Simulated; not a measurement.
# Rb4Mn2Na2O8, PBE: a self-consistent calculation at fixed positions

Program: an electronic-structure code (development build), plane waves with its own PAW datasets. The cell is a slab in vacuum. It was generated, and needn't be a real material.

## Input

Lengths are in Å, energies in eV and positions fractional. Keys for the starting density, mixing and convergence are left out.

```yaml
crystal:
  lattice:
    - [8.388583, 0.0, 0.0]
    - [0.258012, 7.9334, 0.0]
    - [0.0, 0.0, 14.645731]
  atoms:
    - { symbol: Rb, position: [0.1592, 0.510427, 0.049976] }
    - { symbol: Rb, position: [0.710872, 0.491086, 0.022818] }
    - { symbol: Rb, position: [0.892852, 0.822227, 0.218608] }
    - { symbol: Rb, position: [0.483596, 0.178723, 0.154316] }
    - { symbol: Mn, position: [0.921167, 0.261968, 0.195167] }
    - { symbol: Mn, position: [0.454041, 0.732138, 0.174549] }
    - { symbol: Na, position: [0.129853, 0.011524, 0.080647] }
    - { symbol: Na, position: [0.729289, 0.973611, 0.003019] }
    - { symbol: O, position: [0.909233, 0.472641, 0.197053] }
    - { symbol: O, position: [0.457558, 0.52229, 0.167467] }
    - { symbol: O, position: [0.786697, 0.172642, 0.27206] }
    - { symbol: O, position: [0.586159, 0.81959, 0.098824] }
    - { symbol: O, position: [0.870383, 0.178652, 0.086787] }
    - { symbol: O, position: [0.270778, 0.815203, 0.146085] }
    - { symbol: O, position: [0.493363, 0.824141, 0.283143] }
    - { symbol: O, position: [0.104288, 0.180653, 0.217888] }
kpoints:
  mp_grid: { grid: [2, 3, 1], shift: [0.0, 0.5, 0.0] }
magnetization:
  spin_polarized: false
scf:
  occupations: { method: fermi_dirac }
  lower_state_search: "off"
hamiltonian:
  pseudopotentials: { kind: paw }
  xc: pbe
basis:
  ecutwfc: 420
```

## Result

- Free energy: -28380.3738 eV per cell, -1773.7734 eV per atom (its zero depends on the PAW datasets)
- Energy extrapolated to zero smearing: -28380.1025 eV per cell
- Valence electrons: 132
- k-points at the start of the run: 4
- Spin: not polarised

Electrons near each atom are the smooth valence density's integral over a sphere (radii in Å: Rb 1.40, Mn 1.40, Na 1.40, O 0.95). The spheres may overlap, only waves up to 11 Å⁻¹ are summed, and the values aren't ionic charges.

| Atom | Electrons |
|---|---|
| Rb 1 | 7.45 |
| Rb 2 | 7.46 |
| Rb 3 | 7.45 |
| Rb 4 | 7.45 |
| Mn 5 | 16.91 |
| Mn 6 | 16.87 |
| Na 7 | 8.37 |
| Na 8 | 8.29 |
| O 9 | 5.63 |
| O 10 | 5.64 |
| O 11 | 5.51 |
| O 12 | 5.63 |
| O 13 | 5.60 |
| O 14 | 5.64 |
| O 15 | 5.46 |
| O 16 | 5.60 |

Long-wave Fourier components of the smooth valence density, as its integral over the cell times exp(-iG·r), in electrons:

| h k l | d, Å | Re | Im |
|---|---|---|---|
| 0 0 1 | 14.646 | 68.6 | -90.8 |
| 1 0 0 | 8.384 | 1.83 | 15.0 |
| 0 1 0 | 7.933 | 9.10 | 0.77 |
| 0 0 2 | 7.323 | -23.2 | -67.2 |
| 1 0 1 | 7.276 | 6.62 | 5.16 |
| 1 0 -1 | 7.276 | -5.19 | 7.82 |
| 0 1 1 | 6.976 | 2.06 | -4.26 |
| 0 1 -1 | 6.976 | 3.58 | 7.92 |
| 1 1 0 | 5.858 | 15.9 | -31.0 |
| 1 -1 0 | 5.671 | -11.1 | 36.6 |
| 1 0 2 | 5.515 | -6.79 | 1.86 |
| 1 0 -2 | 5.515 | 3.72 | 0.33 |
| 1 1 1 | 5.439 | -22.1 | -24.0 |
| 1 1 -1 | 5.439 | 37.0 | 3.16 |

This state isn't known to be the ground state.
